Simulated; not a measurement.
# Zn4Nd2, a composed functional: a self-consistent calculation at fixed positions

Program: an electronic-structure code (development build), plane waves with its own PAW datasets. The cell is disordered. It was generated, and needn't be a real material.

## Input

Lengths are in Å, energies in eV and positions fractional. Keys for the starting density, mixing and convergence are left out.

```yaml
crystal:
  lattice:
    - [5.70381, 0.026934, -0.567584]
    - [0.633151, 4.78785, 0.147744]
    - [-0.255557, 0.226981, 5.14821]
  atoms:
    - { symbol: Zn, position: [0.134383, 0.440479, 0.519967] }
    - { symbol: Zn, position: [0.678873, 0.706687, 0.227598] }
    - { symbol: Zn, position: [0.948909, 0.003392, 0.466971] }
    - { symbol: Zn, position: [0.474677, 0.198086, 0.226793] }
    - { symbol: Nd, position: [0.650146, 0.403578, 0.742521] }
    - { symbol: Nd, position: [0.163157, 0.745021, 0.005576] }
kpoints:
  mp_grid: { grid: [3, 4, 4], shift: [0.0, 0.5, 0.5] }
magnetization:
  spin_polarized: false
scf:
  occupations: { method: gaussian, width: 0.0347 }
  lower_state_search: "off"
hamiltonian:
  pseudopotentials: { kind: paw }
  xc: { exchange: { slater: 0.55, rpbe: 0.45 }, correlation: lyp }
basis:
  ecutwfc: 420
```

## Result

- Free energy: -27426.7902 eV per cell, -4571.1317 eV per atom (its zero depends on the PAW datasets)
- Energy extrapolated to zero smearing: -27426.7691 eV per cell
- Valence electrons: 76
- k-points at the start of the run: 24
- Spin: not polarised

Electrons near each atom are the smooth valence density's integral over a sphere (radii in Å: Zn 1.40, Nd 1.40). The spheres may overlap, only waves up to 11 Å⁻¹ are summed, and the values aren't ionic charges.

| Atom | Electrons |
|---|---|
| Zn 1 | 11.30 |
| Zn 2 | 11.37 |
| Zn 3 | 11.32 |
| Zn 4 | 11.28 |
| Nd 5 | 11.56 |
| Nd 6 | 11.56 |

Long-wave Fourier components of the smooth valence density, as its integral over the cell times exp(-iG·r), in electrons:

| h k l | d, Å | Re | Im |
|---|---|---|---|
| 1 0 0 | 5.610 | 1.28 | 2.78 |
| 0 0 1 | 5.083 | -7.76 | -11.5 |
| 0 1 0 | 4.771 | -7.30 | 0.48 |
| 1 0 -1 | 4.104 | -13.9 | -10.0 |
| 1 1 0 | 3.924 | 4.28 | 11.2 |
| 0 1 1 | 3.644 | 5.06 | 1.79 |
| 1 0 1 | 3.501 | -10.5 | 5.19 |
| 1 -1 0 | 3.401 | 6.44 | -6.97 |
| 0 1 -1 | 3.334 | -5.39 | 20.3 |
| 1 1 -1 | 3.164 | -0.87 | -16.3 |
| 1 -1 -1 | 3.061 | -8.97 | -6.19 |
| 1 1 1 | 3.051 | 7.52 | 11.5 |
| 2 0 0 | 2.805 | 3.51 | -17.9 |
| 2 0 -1 | 2.639 | -10.7 | 3.47 |

This state isn't known to be the ground state.
